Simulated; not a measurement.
# Cl4O4Rb4, PBEsol: a self-consistent calculation at fixed positions

Program: an electronic-structure code (development build), plane waves with its own PAW datasets. The cell is a known structure type with other elements put in, at an estimated volume. It was generated, and needn't be a real material.

## Input

Lengths are in Å, energies in eV and positions fractional. Keys for the starting density, mixing and convergence are left out.

```yaml
crystal:
  lattice:
    - [7.134326, 0.0, 0.0]
    - [0.0, 3.82134, 0.0]
    - [0.0, 0.0, 9.654369]
  atoms:
    - { symbol: Cl, position: [0.1043, 0.25, 0.4978] }
    - { symbol: Cl, position: [0.3957, 0.75, 0.9978] }
    - { symbol: Cl, position: [0.6043, 0.25, 0.0022] }
    - { symbol: Cl, position: [0.8957, 0.75, 0.5022] }
    - { symbol: O, position: [0.3121, 0.25, 0.9522] }
    - { symbol: O, position: [0.1879, 0.75, 0.4522] }
    - { symbol: O, position: [0.8121, 0.25, 0.5478] }
    - { symbol: O, position: [0.6879, 0.75, 0.0478] }
    - { symbol: Rb, position: [0.9962, 0.25, 0.1797] }
    - { symbol: Rb, position: [0.5038, 0.75, 0.6797] }
    - { symbol: Rb, position: [0.4962, 0.25, 0.3203] }
    - { symbol: Rb, position: [0.0038, 0.75, 0.8203] }
kpoints:
  mp_grid: { grid: [3, 5, 2], shift: [0.0, 0.5, 0.5] }
magnetization:
  spin_polarized: false
scf:
  occupations: { method: fermi_dirac }
  lower_state_search: "off"
hamiltonian:
  pseudopotentials: { kind: paw }
  xc: pbesol
basis:
  ecutwfc: 420
```

## Result

- Free energy: -19344.7409 eV per cell, -1612.0617 eV per atom (its zero depends on the PAW datasets)
- Energy extrapolated to zero smearing: -19344.7106 eV per cell
- Valence electrons: 88
- k-points at the start of the run: 6
- Spin: not polarised

Electrons near each atom are the smooth valence density's integral over a sphere (radii in Å: Cl 1.28, O 0.95, Rb 1.40). The spheres may overlap, only waves up to 11 Å⁻¹ are summed, and the values aren't ionic charges.

| Atom | Electrons |
|---|---|
| Cl 1 | 6.31 |
| Cl 2 | 6.31 |
| Cl 3 | 6.31 |
| Cl 4 | 6.31 |
| O 5 | 5.47 |
| O 6 | 5.47 |
| O 7 | 5.47 |
| O 8 | 5.47 |
| Rb 9 | 7.45 |
| Rb 10 | 7.45 |
| Rb 11 | 7.45 |
| Rb 12 | 7.45 |

Long-wave Fourier components of the smooth valence density, as its integral over the cell times exp(-iG·r), in electrons:

| h k l | d, Å | Re | Im |
|---|---|---|---|
| 1 0 1 | 5.738 | -14.5 | 0.00 |
| 1 0 -1 | 5.738 | -14.5 | 0.00 |
| 0 0 2 | 4.827 | 23.2 | 0.00 |
| 1 0 2 | 3.998 | 11.7 | 0.00 |
| 1 0 -2 | 3.998 | -11.7 | 0.00 |
| 2 0 0 | 3.567 | 10.1 | 0.00 |
| 0 1 1 | 3.553 | -12.5 | 0.00 |
| 0 1 -1 | 3.553 | 12.5 | 0.00 |
| 2 0 1 | 3.346 | -3.29 | 0.00 |
| 2 0 -1 | 3.346 | 3.29 | 0.00 |
| 1 1 1 | 3.180 | -7.11 | 0.00 |
| 1 1 -1 | 3.180 | -7.11 | 0.00 |
| 1 -1 1 | 3.180 | 7.11 | 0.00 |
| 1 -1 -1 | 3.180 | 7.11 | 0.00 |

This state isn't known to be the ground state.
